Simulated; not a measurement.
# P2Tl2O8, r2SCAN with spin-orbit coupling: a self-consistent calculation at fixed positions

Program: an electronic-structure code (development build), plane waves with its own PAW datasets. The cell is strained, with displaced atoms. It was generated, and needn't be a real material.

## Input

Lengths are in Å, energies in eV and positions fractional. Keys for the starting density, mixing and convergence are left out.

```yaml
crystal:
  lattice:
    - [2.778484, 4.012273, -0.043175]
    - [2.648051, -3.924422, -0.017117]
    - [0.079022, 0.023004, -7.026698]
  atoms:
    - { symbol: P, position: [0.350635, 0.648039, 0.75375] }
    - { symbol: P, position: [0.643063, 0.358965, 0.249923] }
    - { symbol: Tl, position: [0.005049, 0.995898, 0.001532] }
    - { symbol: Tl, position: [0.998027, 0.996303, 0.497377] }
    - { symbol: O, position: [0.705859, 0.761995, 0.752409] }
    - { symbol: O, position: [0.299938, 0.239634, 0.257487] }
    - { symbol: O, position: [0.760405, 0.698849, 0.252092] }
    - { symbol: O, position: [0.228113, 0.286148, 0.745363] }
    - { symbol: O, position: [0.250315, 0.755521, 0.921006] }
    - { symbol: O, position: [0.750338, 0.250377, 0.429519] }
    - { symbol: O, position: [0.751677, 0.24342, 0.072337] }
    - { symbol: O, position: [0.24156, 0.759147, 0.571689] }
kpoints:
  mp_grid: { grid: [4, 4, 3], shift: [0.0, 0.0, 0.5] }
magnetization:
  noncollinear: true
  spin_orbit: true
scf:
  occupations: { method: fermi_dirac, width: 0.0464 }
hamiltonian:
  pseudopotentials: { kind: paw_fr }
  xc: r2scan
basis:
  ecutwfc: 500
```

## Result

- Free energy: -28916.7169 eV per cell, -2409.7264 eV per atom (its zero depends on the PAW datasets)
- Energy extrapolated to zero smearing: -28916.7169 eV per cell
- Valence electrons: 84
- k-points at the start of the run: 26
- Spin: spinor wavefunctions, with every site's spin moment under 0.01 μB

Electrons near each atom are the smooth valence density's integral over a sphere (radii in Å: P 1.39, Tl 1.40, O 0.95). The spheres may overlap, only waves up to 11 Å⁻¹ are summed, and the values aren't ionic charges.

| Atom | Electrons |
|---|---|
| P 1 | 9.59 |
| P 2 | 9.94 |
| Tl 3 | 11.38 |
| Tl 4 | 11.45 |
| O 5 | 5.85 |
| O 6 | 5.91 |
| O 7 | 5.98 |
| O 8 | 5.88 |
| O 9 | 6.09 |
| O 10 | 5.96 |
| O 11 | 5.96 |
| O 12 | 5.96 |

Long-wave Fourier components of the smooth valence density, as the integral over the cell of the density times exp(-iG·r), in electrons:

| h k l | d, Å | Re | Im |
|---|---|---|---|
| 0 0 1 | 7.025 | -0.53 | -0.02 |
| 1 0 0 | 4.547 | 13.6 | -0.10 |
| 0 1 0 | 4.411 | 13.6 | 0.33 |
| 1 -1 0 | 3.967 | 14.4 | -1.34 |
| 1 0 1 | 3.856 | 12.9 | 0.53 |
| 1 0 -1 | 3.779 | -13.1 | -0.42 |
| 0 1 1 | 3.761 | -12.7 | 0.88 |
| 0 1 -1 | 3.711 | 12.8 | -0.11 |
| 0 0 2 | 3.513 | 3.98 | 0.86 |
| 1 -1 1 | 3.463 | -10.6 | -0.14 |
| 1 -1 -1 | 3.445 | 10.0 | 0.83 |
| 1 0 2 | 2.810 | 16.4 | -0.23 |
| 0 1 2 | 2.768 | 15.8 | -0.09 |
| 1 0 -2 | 2.751 | 15.5 | 0.50 |

This state isn't known to be the ground state.
